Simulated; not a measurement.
# Pr4Fe8, PBE: a self-consistent calculation at fixed positions

Program: an electronic-structure code (development build), plane waves with its own PAW datasets. The cell matches entry 1523021 of the Crystallography Open Database, at 1.035 times its volume per atom.

## Input

Lengths are in Å, energies in eV and positions fractional. Keys for the starting density, mixing and convergence are left out.

```yaml
crystal:
  lattice:
    - [0.0, 3.89941576, 3.89941576]
    - [7.79883151, 0.0, 7.79883151]
    - [3.89941576, 3.89941576, 0.0]
  atoms:
    - { symbol: Pr, position: [0.0, 0.0, 0.0], spin: 2.0 }
    - { symbol: Pr, position: [0.0, 0.5, 0.0], spin: -2.0 }
    - { symbol: Pr, position: [0.25, 0.125, 0.25], spin: 2.0 }
    - { symbol: Pr, position: [0.25, 0.625, 0.25], spin: -2.0 }
    - { symbol: Fe, position: [0.625, 0.3125, 0.625], spin: 4.0 }
    - { symbol: Fe, position: [0.625, 0.8125, 0.625], spin: -4.0 }
    - { symbol: Fe, position: [0.125, 0.3125, 0.625], spin: 4.0 }
    - { symbol: Fe, position: [0.125, 0.8125, 0.625], spin: -4.0 }
    - { symbol: Fe, position: [0.625, 0.3125, 0.125], spin: 4.0 }
    - { symbol: Fe, position: [0.625, 0.8125, 0.125], spin: -4.0 }
    - { symbol: Fe, position: [0.625, 0.0625, 0.625], spin: 4.0 }
    - { symbol: Fe, position: [0.625, 0.5625, 0.625], spin: -4.0 }
kpoints:
  mp_grid: { grid: [4, 2, 4], shift: [0.0, 0.0, 0.0] }
magnetization:
  spin_polarized: true
scf:
  occupations: { method: fermi_dirac }
hamiltonian:
  pseudopotentials: { kind: paw }
  xc: pbe
basis:
  ecutwfc: 420
```

## Result

- Free energy: -63581.1222 eV per cell, -5298.4268 eV per atom (its zero depends on the PAW datasets)
- Energy extrapolated to zero smearing: -63580.5713 eV per cell
- Valence electrons: 180
- k-points at the start of the run: 20 (the crystal's symmetry wasn't imposed)
- Spin: collinear
- Total spin moment of the cell: about -7.3 μB

Electrons near each atom are the smooth valence density's integral over a sphere (radii in Å: Pr 1.40, Fe 1.40). The spheres may overlap, only waves up to 11 Å⁻¹ are summed, and the values aren't ionic charges. The spin moments are the program's own, from other spheres that don't overlap.

| Atom | Electrons | Spin moment, μB |
|---|---|---|
| Pr 1 | 10.50 | 2.52 |
| Pr 2 | 10.50 | 2.52 |
| Pr 3 | 10.50 | 2.52 |
| Pr 4 | 10.50 | 2.52 |
| Fe 5 | 15.34 | -2.52 |
| Fe 6 | 15.34 | -2.51 |
| Fe 7 | 15.34 | -2.51 |
| Fe 8 | 15.34 | -2.51 |
| Fe 9 | 15.34 | -2.51 |
| Fe 10 | 15.34 | -2.51 |
| Fe 11 | 15.34 | -2.51 |
| Fe 12 | 15.34 | -2.51 |

Long-wave Fourier components of the smooth valence density, as its integral over the cell times exp(-iG·r), in electrons:

| h k l | d, Å | Re | Im |
|---|---|---|---|
| 0 0 1 | 4.503 | -21.2 | 21.2 |
| 1 0 0 | 4.503 | -21.2 | 21.2 |
| 1 2 1 | 4.503 | -21.2 | -21.2 |
| 0 2 0 | 4.503 | -21.2 | 21.2 |
| 1 0 -1 | 2.757 | 19.7 | 0.00 |
| 1 2 2 | 2.757 | 19.7 | 0.01 |
| 2 2 1 | 2.757 | 19.7 | 0.01 |
| 0 2 -1 | 2.757 | 19.7 | -0.01 |
| 1 -2 0 | 2.757 | 19.7 | 0.01 |
| 1 4 1 | 2.757 | 19.7 | 0.00 |
| 2 2 2 | 2.351 | 34.6 | -34.6 |
| 2 0 1 | 2.351 | 34.6 | 34.6 |
| 1 0 2 | 2.351 | 34.6 | 34.6 |
| 0 2 2 | 2.351 | 34.6 | 34.6 |

This state isn't known to be the ground state. An open f shell has many self-consistent states, and a run often ends in a higher one.
